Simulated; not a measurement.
# Cl12Fe4, PBE: a self-consistent calculation at fixed positions

Program: an electronic-structure code (development build), plane waves with its own PAW datasets. The cell is a known structure type with other elements put in, at an estimated volume. It was generated, and needn't be a real material.

## Input

Lengths are in Å, energies in eV and positions fractional. Keys for the starting density, mixing and convergence are left out.

```yaml
crystal:
  lattice:
    - [6.01554, 0.0, 5.551975]
    - [-3.00777, 5.209615, 0.0]
    - [6.01554, 0.0, -5.551975]
  atoms:
    - { symbol: Cl, position: [0.28, 0.0, 0.03] }
    - { symbol: Cl, position: [0.78, 0.0, 0.53] }
    - { symbol: Cl, position: [0.03, 0.31, 0.28] }
    - { symbol: Cl, position: [0.53, 0.31, 0.78] }
    - { symbol: Cl, position: [0.125, 0.31, 0.875] }
    - { symbol: Cl, position: [0.625, 0.31, 0.375] }
    - { symbol: Cl, position: [0.22, 0.0, 0.47] }
    - { symbol: Cl, position: [0.72, 0.0, 0.97] }
    - { symbol: Cl, position: [0.47, 0.69, 0.22] }
    - { symbol: Cl, position: [0.97, 0.69, 0.72] }
    - { symbol: Cl, position: [0.375, 0.69, 0.625] }
    - { symbol: Cl, position: [0.875, 0.69, 0.125] }
    - { symbol: Fe, position: [0.0, 0.0, 0.0], spin: 4.0 }
    - { symbol: Fe, position: [0.5, 0.0, 0.5], spin: -4.0 }
    - { symbol: Fe, position: [0.25, 0.0, 0.75], spin: 4.0 }
    - { symbol: Fe, position: [0.75, 0.0, 0.25], spin: -4.0 }
kpoints:
  mp_grid: { grid: [3, 4, 3], shift: [0.0, 0.5, 0.0] }
magnetization:
  spin_polarized: true
scf:
  occupations: { method: fermi_dirac }
hamiltonian:
  pseudopotentials: { kind: paw }
  xc: pbe
basis:
  ecutwfc: 420
```

## Result

- Free energy: -30886.1485 eV per cell, -1930.3843 eV per atom (its zero depends on the PAW datasets)
- Energy extrapolated to zero smearing: -30885.9351 eV per cell
- Valence electrons: 148
- k-points at the start of the run: 12
- Spin: collinear
- Total spin moment of the cell: about 0.0 μB

Electrons near each atom are the smooth valence density's integral over a sphere (radii in Å: Cl 1.28, Fe 1.40). The spheres may overlap, only waves up to 11 Å⁻¹ are summed, and the values aren't ionic charges. The spin moments are the program's own, from other spheres that don't overlap.

| Atom | Electrons | Spin moment, μB |
|---|---|---|
| Cl 1 | 6.23 | 0.14 |
| Cl 2 | 6.23 | -0.14 |
| Cl 3 | 6.23 | 0.00 |
| Cl 4 | 6.23 | 0.00 |
| Cl 5 | 6.23 | 0.14 |
| Cl 6 | 6.23 | -0.14 |
| Cl 7 | 6.23 | 0.00 |
| Cl 8 | 6.23 | 0.00 |
| Cl 9 | 6.23 | -0.14 |
| Cl 10 | 6.23 | 0.14 |
| Cl 11 | 6.23 | 0.00 |
| Cl 12 | 6.23 | 0.00 |
| Fe 13 | 15.67 | 3.25 |
| Fe 14 | 15.67 | -3.25 |
| Fe 15 | 15.67 | 3.25 |
| Fe 16 | 15.67 | -3.25 |

Long-wave Fourier components of the smooth valence density, as the integral over the cell of the density times exp(-iG·r), in electrons:

| h k l | d, Å | Re | Im |
|---|---|---|---|
| 0 1 0 | 5.210 | 61.4 | 0.00 |
| 1 -1 1 | 5.210 | 61.4 | 0.00 |
| 1 0 1 | 5.210 | 61.4 | 0.00 |
| 1 -2 1 | 3.008 | 24.8 | -0.01 |
| 2 -1 2 | 3.008 | 24.8 | 0.01 |
| 1 1 1 | 3.008 | 24.8 | 0.00 |
| 2 0 -2 | 2.776 | 5.66 | 0.00 |
| 0 2 -2 | 2.645 | 28.8 | -0.01 |
| 2 -2 0 | 2.645 | -28.8 | -0.01 |
| 0 1 2 | 2.645 | 28.8 | 0.01 |
| 1 -1 3 | 2.645 | -28.8 | 0.01 |
| 2 1 0 | 2.645 | -28.8 | -0.01 |
| 3 -1 1 | 2.645 | 28.8 | -0.01 |
| 0 2 0 | 2.605 | 35.7 | 0.00 |

A later search on this cell and these settings reached a state 2.4 meV per atom lower, so the state above isn't the ground state.
